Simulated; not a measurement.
# B2Rh3La, a composed functional: a self-consistent calculation at fixed positions

Program: an electronic-structure code (development build), plane waves with its own PAW datasets. The cell is a known structure type with other elements put in, at an estimated volume. It was generated, and needn't be a real material.

## Input

Lengths are in Å, energies in eV and positions fractional. Keys for the starting density, mixing and convergence are left out.

```yaml
crystal:
  lattice:
    - [5.637541, 0.0, 0.0]
    - [-2.81877, 4.882255, 0.0]
    - [0.0, 0.0, 3.166531]
  atoms:
    - { symbol: B, position: [0.3333, 0.6667, 0.0] }
    - { symbol: B, position: [0.6666, 0.3333, 0.0] }
    - { symbol: Rh, position: [0.5, 0.0, 0.5] }
    - { symbol: Rh, position: [0.5, 0.5, 0.5] }
    - { symbol: Rh, position: [0.0, 0.5, 0.5] }
    - { symbol: La, position: [0.0, 0.0, 0.0] }
kpoints:
  mp_grid: { grid: [2, 2, 4], shift: [0, 0, 0] }
magnetization:
  spin_polarized: false
scf:
  occupations: { method: fermi_dirac, width: 0.057 }
hamiltonian:
  pseudopotentials: { kind: paw }
  xc:
    exchange: hjs_pbesol
    correlation: pbesol
    exx: { coeff: 0.346, omega: 0.18 }
basis:
  ecutwfc: 420
```

## Result

The hybrid ran on the mesh above. Its free energy and density were then corrected to a 4×4×6 mesh, by adding the change that a PBEsol run showed between the two meshes.

- Free energy: -25610.2214 eV per cell, -4268.3702 eV per atom (its zero depends on the PAW datasets)
- Valence electrons: 68
- k-points at the start of the run: 9
- Spin: not polarised

Electrons near each atom are the smooth valence density's integral over a sphere (radii in Å: B 1.15, Rh 1.40, La 1.40). The spheres may overlap, only waves up to 11 Å⁻¹ are summed, and the values aren't ionic charges.

| Atom | Electrons |
|---|---|
| B 1 | 2.75 |
| B 2 | 2.75 |
| Rh 3 | 16.50 |
| Rh 4 | 16.50 |
| Rh 5 | 16.50 |
| La 6 | 8.17 |

Long-wave Fourier components of the smooth valence density, as its integral over the cell times exp(-iG·r), in electrons:

| h k l | d, Å | Re | Im |
|---|---|---|---|
| 0 1 0 | 4.882 | -9.25 | 0.00 |
| 1 0 0 | 4.882 | -9.25 | 0.00 |
| 1 -1 0 | 4.882 | -9.25 | 0.00 |
| 0 0 1 | 3.167 | -26.4 | 0.00 |
| 1 1 0 | 2.819 | -4.55 | 0.00 |
| 1 -2 0 | 2.819 | -4.55 | 0.00 |
| 2 -1 0 | 2.819 | -4.56 | 0.00 |
| 0 1 1 | 2.657 | 11.7 | 0.00 |
| 0 1 -1 | 2.657 | 11.7 | 0.00 |
| 1 0 1 | 2.657 | 11.7 | 0.00 |
| 1 0 -1 | 2.657 | 11.7 | 0.00 |
| 1 -1 1 | 2.657 | 11.7 | 0.00 |
| 1 -1 -1 | 2.657 | 11.7 | 0.00 |
| 0 2 0 | 2.441 | 27.8 | 0.00 |

This state isn't known to be the ground state.
